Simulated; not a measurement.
# CuK2Br6, PBE: a self-consistent calculation at fixed positions

Program: an electronic-structure code (development build), plane waves with its own PAW datasets. The cell is a known structure type with other elements put in, then strained and with its atoms displaced. It was generated, and needn't be a real material.

## Input

Lengths are in Å, energies in eV and positions fractional. Keys for the starting density, mixing and convergence are left out.

```yaml
crystal:
  lattice:
    - [-0.03032, 4.985355, 5.124385]
    - [4.968063, 0.026173, 5.067891]
    - [4.988285, 4.949083, 0.005951]
  atoms:
    - { symbol: Cu, position: [0.034578, 0.996406, 0.980527] }
    - { symbol: K, position: [0.259995, 0.236013, 0.248043] }
    - { symbol: K, position: [0.759825, 0.739092, 0.75674] }
    - { symbol: Br, position: [0.757222, 0.234831, 0.220538] }
    - { symbol: Br, position: [0.248946, 0.758671, 0.237198] }
    - { symbol: Br, position: [0.249575, 0.738601, 0.780049] }
    - { symbol: Br, position: [0.752387, 0.250649, 0.773376] }
    - { symbol: Br, position: [0.20949, 0.21699, 0.781889] }
    - { symbol: Br, position: [0.77875, 0.743741, 0.222863] }
kpoints:
  mp_grid: { grid: [3, 3, 3], shift: [0.5, 0.5, 0.5] }
magnetization:
  spin_polarized: false
scf:
  occupations: { method: fermi_dirac }
  lower_state_search: "off"
hamiltonian:
  pseudopotentials: { kind: paw }
  xc: pbe
basis:
  ecutwfc: 420
```

## Result

- Free energy: -26405.6638 eV per cell, -2933.9626 eV per atom (its zero depends on the PAW datasets)
- Energy extrapolated to zero smearing: -26405.5782 eV per cell
- Valence electrons: 79
- k-points at the start of the run: 14
- Spin: not polarised

Electrons near each atom are the smooth valence density's integral over a sphere (radii in Å: Cu 1.40, K 1.40, Br 1.40). The spheres may overlap, only waves up to 11 Å⁻¹ are summed, and the values aren't ionic charges.

| Atom | Electrons |
|---|---|
| Cu 1 | 19.29 |
| K 2 | 7.81 |
| K 3 | 7.81 |
| Br 4 | 6.05 |
| Br 5 | 6.07 |
| Br 6 | 6.09 |
| Br 7 | 6.03 |
| Br 8 | 6.40 |
| Br 9 | 6.01 |

Long-wave Fourier components of the smooth valence density, as its integral over the cell times exp(-iG·r), in electrons:

| h k l | d, Å | Re | Im |
|---|---|---|---|
| 1 0 0 | 5.835 | 19.8 | -3.63 |
| 1 1 1 | 5.789 | 21.1 | -1.00 |
| 0 0 1 | 5.779 | 23.0 | 2.00 |
| 0 1 0 | 5.749 | 18.8 | 0.56 |
| 1 1 0 | 5.093 | 13.5 | -4.81 |
| 0 1 1 | 4.993 | 13.1 | 1.22 |
| 1 0 1 | 4.954 | 13.0 | -0.17 |
| 1 0 -1 | 3.583 | 19.2 | -5.72 |
| 2 1 1 | 3.573 | 19.2 | -5.63 |
| 1 2 1 | 3.548 | 19.8 | -3.56 |
| 0 1 -1 | 3.529 | 19.4 | -0.88 |
| 1 -1 0 | 3.520 | 18.7 | -5.32 |
| 1 1 2 | 3.513 | 19.9 | 1.87 |
| 2 1 0 | 3.077 | 10.5 | -6.46 |

This state isn't known to be the ground state.
